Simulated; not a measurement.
# Bi2P2O8, a composed functional: a self-consistent calculation at fixed positions

Program: an electronic-structure code (development build), plane waves with its own PAW datasets. The cell is disordered. It was generated, and needn't be a real material.

## Input

Lengths are in Å, energies in eV and positions fractional. Keys for the starting density, mixing and convergence are left out.

```yaml
crystal:
  lattice:
    - [5.478067, -0.636474, 0.728809]
    - [0.024776, 5.4072, -0.881146]
    - [-0.106887, -0.705744, 5.736608]
  atoms:
    - { symbol: Bi, position: [0.969644, 0.907248, 0.35622] }
    - { symbol: Bi, position: [0.861559, 0.376254, 0.947638] }
    - { symbol: P, position: [0.05348, 0.87492, 0.83825] }
    - { symbol: P, position: [0.530193, 0.932637, 0.736952] }
    - { symbol: O, position: [0.626471, 0.53214, 0.382648] }
    - { symbol: O, position: [0.292988, 0.283709, 0.534523] }
    - { symbol: O, position: [0.297834, 0.512215, 0.101618] }
    - { symbol: O, position: [0.285382, 0.644603, 0.465903] }
    - { symbol: O, position: [0.496459, 0.524366, 0.786944] }
    - { symbol: O, position: [0.936542, 0.508949, 0.536213] }
    - { symbol: O, position: [0.509998, 0.077043, 0.160483] }
    - { symbol: O, position: [0.650016, 0.24051, 0.527836] }
kpoints:
  mp_grid: { grid: [4, 4, 3], shift: [0.0, 0.5, 0.5] }
magnetization:
  spin_polarized: false
scf:
  occupations: { method: cold, width: 0.0362 }
  lower_state_search: "off"
hamiltonian:
  pseudopotentials: { kind: paw }
  xc:
    exchange: { pbe: { weight: 1.0, kappa: 1.022, mu: 0.1523 } }
    correlation: pbesol
basis:
  ecutwfc: 420
```

## Result

- Free energy: -30566.9480 eV per cell, -2547.2457 eV per atom (its zero depends on the PAW datasets)
- Energy extrapolated to zero smearing: -30566.9485 eV per cell
- Valence electrons: 88
- k-points at the start of the run: 24
- Spin: not polarised

Electrons near each atom are the smooth valence density's integral over a sphere (radii in Å: Bi 1.40, P 1.39, O 0.95). The spheres may overlap, only waves up to 11 Å⁻¹ are summed, and the values aren't ionic charges.

| Atom | Electrons |
|---|---|
| Bi 1 | 12.53 |
| Bi 2 | 12.53 |
| P 3 | 4.10 |
| P 4 | 3.94 |
| O 5 | 5.27 |
| O 6 | 5.22 |
| O 7 | 5.23 |
| O 8 | 5.26 |
| O 9 | 5.26 |
| O 10 | 5.31 |
| O 11 | 5.26 |
| O 12 | 5.30 |

Long-wave Fourier components of the smooth valence density, as its integral over the cell times exp(-iG·r), in electrons:

| h k l | d, Å | Re | Im |
|---|---|---|---|
| 0 0 1 | 5.525 | -11.2 | -3.10 |
| 1 0 0 | 5.492 | 1.90 | 5.57 |
| 0 1 0 | 5.233 | -13.7 | -4.25 |
| 0 1 -1 | 4.440 | -6.97 | 2.54 |
| 1 0 1 | 4.092 | -2.15 | -0.01 |
| 1 -1 0 | 3.991 | -2.90 | -6.00 |
| 1 -1 1 | 3.759 | -12.4 | 0.46 |
| 1 0 -1 | 3.724 | 1.63 | 5.05 |
| 1 1 0 | 3.614 | 11.3 | 5.76 |
| 0 1 1 | 3.374 | 3.41 | -11.6 |
| 1 1 -1 | 3.211 | -12.2 | -7.04 |
| 1 -1 -1 | 2.883 | -6.70 | 9.65 |
| 1 1 1 | 2.867 | 5.80 | -9.30 |
| 0 1 -2 | 2.769 | -4.71 | -8.82 |

This state isn't known to be the ground state.
